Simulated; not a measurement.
# Ni3Ta, r2SCANh: a self-consistent calculation at fixed positions

Program: an electronic-structure code (development build), plane waves with its own PAW datasets. The cell is a known structure type with other elements put in, at an estimated volume. It was generated, and needn't be a real material.

## Input

Lengths are in Å, energies in eV and positions fractional. Keys for the starting density, mixing and convergence are left out.

```yaml
crystal:
  lattice:
    - [3.721739, 0.0, 0.0]
    - [0.0, 3.721739, 0.0]
    - [0.0, 0.0, 3.721739]
  atoms:
    - { symbol: Ni, position: [0.0, 0.5, 0.5] }
    - { symbol: Ni, position: [0.5, 0.0, 0.5] }
    - { symbol: Ni, position: [0.5, 0.5, 0.0] }
    - { symbol: Ta, position: [0.0, 0.0, 0.0] }
kpoints:
  mp_grid: { grid: [3, 3, 3], shift: [0, 0, 0] }
magnetization:
  spin_polarized: false
scf:
  occupations: { method: gaussian, width: 0.1505 }
hamiltonian:
  pseudopotentials: { kind: paw }
  xc: r2scanh
basis:
  ecutwfc: 500
```

## Result

The hybrid ran on the mesh above. Its free energy and density were then corrected to a 5×5×5 mesh, by adding the change that an r2SCAN run showed between the two meshes.

- Free energy: -27474.9294 eV per cell, -6868.7324 eV per atom (its zero depends on the PAW datasets)
- Valence electrons: 67
- k-points at the start of the run: 4
- Spin: not polarised

Electrons near each atom are the smooth valence density's integral over a sphere (radii in Å: Ni 1.38, Ta 1.40). The spheres may overlap, only waves up to 11 Å⁻¹ are summed, and the values aren't ionic charges.

| Atom | Electrons |
|---|---|
| Ni 1 | 17.92 |
| Ni 2 | 17.92 |
| Ni 3 | 17.92 |
| Ta 4 | 11.12 |

Long-wave Fourier components of the smooth valence density, as the integral over the cell of the density times exp(-iG·r), in electrons:

| h k l | d, Å | Re | Im |
|---|---|---|---|
| 0 0 1 | 3.722 | -6.85 | 0.00 |
| 0 1 0 | 3.722 | -6.85 | 0.00 |
| 1 0 0 | 3.722 | -6.85 | 0.00 |
| 0 1 1 | 2.632 | -7.29 | 0.00 |
| 0 1 -1 | 2.632 | -7.29 | 0.00 |
| 1 0 1 | 2.632 | -7.29 | 0.00 |
| 1 0 -1 | 2.632 | -7.29 | 0.00 |
| 1 1 0 | 2.632 | -7.29 | 0.00 |
| 1 -1 0 | 2.632 | -7.29 | 0.00 |
| 1 1 1 | 2.149 | 37.1 | 0.00 |
| 1 1 -1 | 2.149 | 37.1 | 0.00 |
| 1 -1 1 | 2.149 | 37.1 | 0.00 |
| 1 -1 -1 | 2.149 | 37.1 | 0.00 |
| 0 0 2 | 1.861 | 32.4 | 0.00 |

This state isn't known to be the ground state. Spin polarisation was switched off, and a magnetic state may lie much lower.
